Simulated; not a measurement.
# FeAlF5, PBE +U: a self-consistent calculation at fixed positions

Program: an electronic-structure code (development build), plane waves with its own PAW datasets. The cell is strained, with displaced atoms. It was generated, and needn't be a real material.

## Input

Lengths are in Å, energies in eV and positions fractional. Keys for the starting density, mixing and convergence are left out.

```yaml
crystal:
  lattice:
    - [-0.037411, -0.020593, 3.656028]
    - [3.766551, -3.282321, 1.806905]
    - [3.754331, 3.222881, -1.885031]
  atoms:
    - { symbol: Fe, position: [0.993658, 0.020994, 0.023858] }
    - { symbol: Al, position: [0.010621, 0.508, 0.490169] }
    - { symbol: F, position: [0.005713, 0.742184, 0.724606] }
    - { symbol: F, position: [0.020629, 0.25859, 0.260429] }
    - { symbol: F, position: [0.460945, 0.517073, 0.47228] }
    - { symbol: F, position: [0.726884, 0.784869, 0.201679] }
    - { symbol: F, position: [0.331427, 0.21647, 0.774674] }
kpoints:
  mp_grid: { grid: [6, 4, 4], shift: [0.5, 0.5, 0.0] }
magnetization:
  spin_polarized: true
scf:
  occupations: { method: fermi_dirac }
hamiltonian:
  pseudopotentials: { kind: paw }
  xc: pbe
  hubbard:
    projectors: all-electron-ortho-atomic
    sites: [{ species: Fe, l: d, u: 5.08, j: 0.94 }]
basis:
  ecutwfc: 420
```

## Result

- Free energy: -9064.5427 eV per cell, -1294.9347 eV per atom (its zero depends on the PAW datasets)
- Energy extrapolated to zero smearing: -9064.5427 eV per cell
- Valence electrons: 54
- k-points at the start of the run: 48
- Spin: collinear
- Total spin moment of the cell: about 4.0 μB

Electrons near each atom are the smooth valence density's integral over a sphere (radii in Å: Fe 1.40, Al 1.40, F 0.96). The spheres may overlap, only waves up to 11 Å⁻¹ are summed, and the values aren't ionic charges. The spin moments are the program's own, from other spheres that don't overlap.

| Atom | Electrons | Spin moment, μB |
|---|---|---|
| Fe 1 | 15.29 | 3.21 |
| Al 2 | 4.61 | 0.00 |
| F 3 | 6.77 | 0.02 |
| F 4 | 6.83 | 0.06 |
| F 5 | 6.83 | 0.00 |
| F 6 | 6.76 | 0.03 |
| F 7 | 6.74 | 0.03 |

Eigenvalues of the Hubbard occupation matrices (spin up; spin down):

- Fe 1 3d: 0.99 1.00 1.00 1.00 1.00; 0.03 0.04 0.04 0.10 0.99

Long-wave Fourier components of the smooth valence density, as its integral over the cell times exp(-iG·r), in electrons:

| h k l | d, Å | Re | Im |
|---|---|---|---|
| 0 1 0 | 4.949 | 7.75 | -0.97 |
| 0 0 1 | 4.872 | 7.15 | -3.00 |
| 0 1 1 | 3.760 | 18.9 | -2.78 |
| 1 0 -1 | 3.314 | 4.92 | 5.77 |
| 1 1 0 | 3.261 | 4.50 | 2.07 |
| 0 1 -1 | 3.242 | 18.7 | -1.20 |
| 1 1 -1 | 3.200 | 16.4 | -0.41 |
| 1 0 0 | 3.169 | 14.1 | -1.26 |
| 0 2 0 | 2.474 | -3.98 | -3.59 |
| 1 -1 -1 | 2.454 | -7.61 | 4.27 |
| 1 0 -2 | 2.449 | -5.84 | 5.89 |
| 0 0 2 | 2.436 | -3.75 | -3.47 |
| 1 2 0 | 2.424 | -5.40 | -1.45 |
| 1 1 1 | 2.393 | -7.31 | -3.19 |

This state isn't known to be the ground state.
